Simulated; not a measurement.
# FeC2O2SeS, a composed functional: a self-consistent calculation at fixed positions

Program: an electronic-structure code (development build), plane waves with its own PAW datasets. The cell is a crystal's, with a point defect. It was generated, and needn't be a real material.

## Input

Lengths are in Å, energies in eV and positions fractional. Keys for the starting density, mixing and convergence are left out.

```yaml
crystal:
  lattice:
    - [-0.015009, 3.754871, -0.014065]
    - [5.41774, -1.898754, 0.018807]
    - [1.615829, 0.01597, -6.043031]
  atoms:
    - { symbol: Fe, position: [0.994349, 0.000772, 0.007494] }
    - { symbol: C, position: [0.769699, 0.532239, 0.759719] }
    - { symbol: C, position: [0.231765, 0.476082, 0.246128] }
    - { symbol: O, position: [0.866773, 0.713227, 0.820111] }
    - { symbol: O, position: [0.137373, 0.281965, 0.189119] }
    - { symbol: Se, position: [0.623107, 0.232103, 0.717847] }
    - { symbol: S, position: [0.378232, 0.796244, 0.266995] }
kpoints:
  mp_grid: { grid: [5, 4, 3], shift: [0.5, 0.0, 0.5] }
magnetization:
  spin_polarized: false
scf:
  occupations: { method: methfessel_paxton, width: 0.0467 }
  lower_state_search: "off"
hamiltonian:
  pseudopotentials: { kind: paw }
  xc: { exchange: rpw86, correlation: lyp }
total_charge: -1
basis:
  ecutwfc: 420
```

## Result

- Free energy: -12570.0715 eV per cell, -1795.7245 eV per atom (its zero depends on the PAW datasets)
- Energy extrapolated to zero smearing: -12570.0714 eV per cell
- Valence electrons: 59
- k-points at the start of the run: 31
- Spin: not polarised

Electrons near each atom are the smooth valence density's integral over a sphere (radii in Å: Fe 1.40, C 1.06, O 0.95, Se 1.40, S 1.32). The spheres may overlap, only waves up to 11 Å⁻¹ are summed, and the values aren't ionic charges.

| Atom | Electrons |
|---|---|
| Fe 1 | 15.55 |
| C 2 | 5.30 |
| C 3 | 4.83 |
| O 4 | 6.11 |
| O 5 | 6.01 |
| Se 6 | 15.49 |
| S 7 | 5.53 |

Long-wave Fourier components of the smooth valence density, as its integral over the cell times exp(-iG·r), in electrons:

| h k l | d, Å | Re | Im |
|---|---|---|---|
| 0 0 1 | 6.046 | 15.9 | 8.30 |
| 0 1 0 | 5.229 | 8.31 | -9.34 |
| 0 1 1 | 4.578 | 18.9 | 1.96 |
| 1 -1 0 | 3.545 | 6.39 | -5.58 |
| 0 1 -1 | 3.533 | 5.83 | 2.53 |
| 1 0 0 | 3.523 | 8.53 | 6.40 |
| 1 0 1 | 3.176 | -4.49 | -7.05 |
| 1 -1 -1 | 3.170 | -3.80 | 8.18 |
| 0 0 2 | 3.023 | -11.4 | -4.24 |
| 0 1 2 | 2.967 | 4.24 | 5.94 |
| 1 -1 1 | 2.957 | 34.0 | -5.32 |
| 1 0 -1 | 2.928 | 34.5 | 5.53 |
| 0 2 1 | 2.661 | 17.7 | -8.22 |
| 0 2 0 | 2.615 | -4.55 | -1.58 |

This state isn't known to be the ground state.
